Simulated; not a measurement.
# Mn4Pu2, PBE +U: a self-consistent calculation at fixed positions

Program: an electronic-structure code (development build), plane waves with its own PAW datasets. The cell matches entry 1522811 of the Crystallography Open Database, at 1.024 times its volume per atom.

## Input

Lengths are in Å, energies in eV and positions fractional. Keys for the starting density, mixing and convergence are left out.

```yaml
crystal:
  lattice:
    - [0.0, 3.67380378, 3.67380378]
    - [3.67380378, 0.0, 3.67380378]
    - [3.67380378, 3.67380378, 0.0]
  atoms:
    - { symbol: Mn, position: [0.625, 0.625, 0.625], spin: 4.5 }
    - { symbol: Mn, position: [0.125, 0.625, 0.625], spin: 4.5 }
    - { symbol: Mn, position: [0.625, 0.625, 0.125], spin: 4.5 }
    - { symbol: Mn, position: [0.625, 0.125, 0.625], spin: 4.5 }
    - { symbol: Pu, position: [0.0, 0.0, 0.0], spin: 5.0 }
    - { symbol: Pu, position: [0.25, 0.25, 0.25], spin: 5.0 }
kpoints:
  mp_grid: { grid: [4, 4, 4], shift: [0.0, 0.0, 0.0] }
magnetization:
  spin_polarized: true
scf:
  occupations: { method: fermi_dirac }
hamiltonian:
  pseudopotentials: { kind: paw }
  xc: pbe
  hubbard:
    projectors: all-electron-ortho-atomic
    sites:
      - { species: Mn, l: d, u_eff: 2.73 }
      - { species: Pu, l: f, u_eff: 5.64 }
basis:
  ecutwfc: 420
```

## Result

- Free energy: -45727.2375 eV per cell, -7621.2063 eV per atom (its zero depends on the PAW datasets)
- Energy extrapolated to zero smearing: -45727.1682 eV per cell
- Valence electrons: 92
- k-points at the start of the run: 36 (the crystal's symmetry wasn't imposed)
- Spin: collinear
- Total spin moment of the cell: about 3.8 μB

Electrons near each atom are the smooth valence density's integral over a sphere (radii in Å: Mn 1.40, Pu 1.40). The spheres may overlap, only waves up to 11 Å⁻¹ are summed, and the values aren't ionic charges. The spin moments are the program's own, from other spheres that don't overlap.

| Atom | Electrons | Spin moment, μB |
|---|---|---|
| Mn 1 | 14.62 | -3.57 |
| Mn 2 | 14.62 | -3.57 |
| Mn 3 | 14.64 | 3.47 |
| Mn 4 | 14.62 | -3.57 |
| Pu 5 | 13.51 | 5.07 |
| Pu 6 | 13.51 | 5.06 |

Long-wave Fourier components of the smooth valence density, as the integral over the cell of the density times exp(-iG·r), in electrons:

| h k l | d, Å | Re | Im |
|---|---|---|---|
| 0 0 1 | 4.242 | -6.80 | 6.80 |
| 0 1 0 | 4.242 | -6.77 | 6.77 |
| 1 0 0 | 4.242 | -6.77 | 6.77 |
| 1 1 1 | 4.242 | -6.77 | -6.78 |
| 1 2 1 | 2.598 | 12.0 | -0.02 |
| 2 1 1 | 2.598 | 12.0 | -0.02 |
| 0 1 -1 | 2.598 | 12.0 | 0.00 |
| 1 0 -1 | 2.598 | 12.0 | 0.00 |
| 1 1 2 | 2.598 | 12.0 | 0.00 |
| 1 -1 0 | 2.598 | 12.0 | 0.00 |
| 0 1 2 | 2.215 | 16.1 | 16.1 |
| 0 2 1 | 2.215 | 16.0 | 16.0 |
| 1 0 2 | 2.215 | 16.1 | 16.1 |
| 1 1 -1 | 2.215 | 16.1 | -16.1 |

This state isn't known to be the ground state. An open f shell has many self-consistent states, and a run often ends in a higher one.
